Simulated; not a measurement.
# Ti2Te2, PBE +U: a self-consistent calculation at fixed positions

Program: an electronic-structure code (development build), plane waves with its own PAW datasets. The cell is a known structure type with other elements put in, at an estimated volume. It was generated, and needn't be a real material.

## Input

Lengths are in Å, energies in eV and positions fractional. Keys for the starting density, mixing and convergence are left out.

```yaml
crystal:
  lattice:
    - [5.86563179, 2.93281589, 2.93281589]
    - [2.93281589, 5.86563179, 2.93281589]
    - [2.93281589, 2.93281589, 5.86563179]
  atoms:
    - { symbol: Ti, position: [0.0, 0.0, 0.0], spin: 2.0 }
    - { symbol: Ti, position: [0.5, 0.5, 0.5], spin: -2.0 }
    - { symbol: Te, position: [0.25, 0.25, 0.25] }
    - { symbol: Te, position: [0.75, 0.75, 0.75] }
kpoints:
  mp_grid: { grid: [5, 5, 5], shift: [0.5, 0.5, 0.5] }
magnetization:
  spin_polarized: true
scf:
  occupations: { method: fermi_dirac }
hamiltonian:
  pseudopotentials: { kind: paw }
  xc: pbe
  hubbard:
    projectors: all-electron-ortho-atomic
    sites: [{ species: Ti, l: d, u_eff: 2.65 }]
basis:
  ecutwfc: 420
```

## Result

- Free energy: -18957.8798 eV per cell, -4739.4700 eV per atom (its zero depends on the PAW datasets)
- Energy extrapolated to zero smearing: -18957.8797 eV per cell
- Valence electrons: 56
- k-points at the start of the run: 63 (the crystal's symmetry wasn't imposed)
- Spin: collinear
- Total spin moment of the cell: about 0.0 μB

Electrons near each atom are the smooth valence density's integral over a sphere (radii in Å: Ti 1.40, Te 1.40). The spheres may overlap, only waves up to 11 Å⁻¹ are summed, and the values aren't ionic charges. The spin moments are the program's own, from other spheres that don't overlap.

| Atom | Electrons | Spin moment, μB |
|---|---|---|
| Ti 1 | 10.62 | 1.69 |
| Ti 2 | 10.62 | -1.69 |
| Te 3 | 14.30 | 0.00 |
| Te 4 | 14.30 | 0.00 |

Long-wave Fourier components of the smooth valence density, as its integral over the cell times exp(-iG·r), in electrons:

| h k l | d, Å | Re | Im |
|---|---|---|---|
| 0 1 1 | 3.386 | -4.86 | 0.00 |
| 1 0 1 | 3.386 | -4.96 | 0.00 |
| 1 1 0 | 3.386 | -4.96 | 0.00 |
| 2 2 2 | 3.386 | -4.95 | 0.00 |
| 1 1 2 | 2.933 | 32.8 | 0.00 |
| 1 2 1 | 2.933 | 32.8 | 0.00 |
| 2 1 1 | 2.933 | 32.7 | 0.00 |
| 0 1 -1 | 2.074 | 22.7 | 0.00 |
| 1 0 -1 | 2.074 | 23.0 | 0.00 |
| 1 -1 0 | 2.074 | 23.0 | 0.00 |
| 2 3 3 | 2.074 | 23.0 | 0.00 |
| 3 2 3 | 2.074 | 22.6 | 0.00 |
| 3 3 2 | 2.074 | 22.6 | 0.00 |
| 0 0 2 | 1.769 | -1.54 | 0.00 |

This state isn't known to be the ground state.
